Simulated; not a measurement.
# SiPd3Zr, PBE with spin-orbit coupling: a self-consistent calculation at fixed positions

Program: an electronic-structure code (development build), plane waves with its own PAW datasets. The cell is a crystal's, with a point defect. It was generated, and needn't be a real material.

## Input

Lengths are in Å, energies in eV and positions fractional. Keys for the starting density, mixing and convergence are left out.

```yaml
crystal:
  lattice:
    - [4.108725, -0.0671, -0.046772]
    - [-0.0671, 4.079859, 0.035079]
    - [-0.046772, 0.035079, 4.235454]
  atoms:
    - { symbol: Si, position: [0.511687, 0.509575, 0.490063] }
    - { symbol: Pd, position: [0.001252, 0.512709, 0.537285] }
    - { symbol: Pd, position: [0.512736, 0.986255, 0.485741] }
    - { symbol: Pd, position: [0.510732, 0.510367, 0.004179] }
    - { symbol: Zr, position: [0.006812, 0.986976, 0.005943] }
kpoints:
  mp_grid: { grid: [5, 5, 4], shift: [0.0, 0.0, 0.5] }
magnetization:
  noncollinear: true
  spin_orbit: true
scf:
  occupations: { method: fermi_dirac, width: 0.0197 }
hamiltonian:
  pseudopotentials: { kind: paw_fr }
  xc: pbe
basis:
  ecutwfc: 420
```

## Result

- Free energy: -25742.9135 eV per cell, -5148.5827 eV per atom (its zero depends on the PAW datasets)
- Energy extrapolated to zero smearing: -25742.9120 eV per cell
- Valence electrons: 70
- k-points at the start of the run: 50
- Spin: spinor wavefunctions, with every site's spin moment under 0.01 μB

Electrons near each atom are the smooth valence density's integral over a sphere (radii in Å: Si 1.40, Pd 1.40, Zr 1.40). The spheres may overlap, only waves up to 11 Å⁻¹ are summed, and the values aren't ionic charges.

| Atom | Electrons |
|---|---|
| Si 1 | 6.79 |
| Pd 2 | 18.05 |
| Pd 3 | 18.09 |
| Pd 4 | 17.97 |
| Zr 5 | 9.95 |

Long-wave Fourier components of the smooth valence density, as its integral over the cell times exp(-iG·r), in electrons:

| h k l | d, Å | Re | Im |
|---|---|---|---|
| 0 0 1 | 4.234 | -7.94 | 1.22 |
| 1 0 0 | 4.106 | -8.22 | 1.79 |
| 0 1 0 | 4.078 | -8.28 | 4.06 |
| 1 0 -1 | 2.981 | -4.57 | -4.32 |
| 0 1 1 | 2.961 | -5.06 | -4.28 |
| 1 -1 0 | 2.942 | -4.58 | 0.33 |
| 1 0 1 | 2.916 | -4.35 | 3.48 |
| 0 1 -1 | 2.913 | -4.90 | 2.76 |
| 1 1 0 | 2.848 | -4.81 | -0.51 |
| 1 -1 -1 | 2.448 | 31.9 | 0.34 |
| 1 -1 1 | 2.385 | 31.6 | -3.23 |
| 1 1 -1 | 2.367 | 31.3 | 0.08 |
| 1 1 1 | 2.359 | 30.7 | -3.41 |
| 0 0 2 | 2.117 | 26.7 | -2.84 |

This state isn't known to be the ground state.
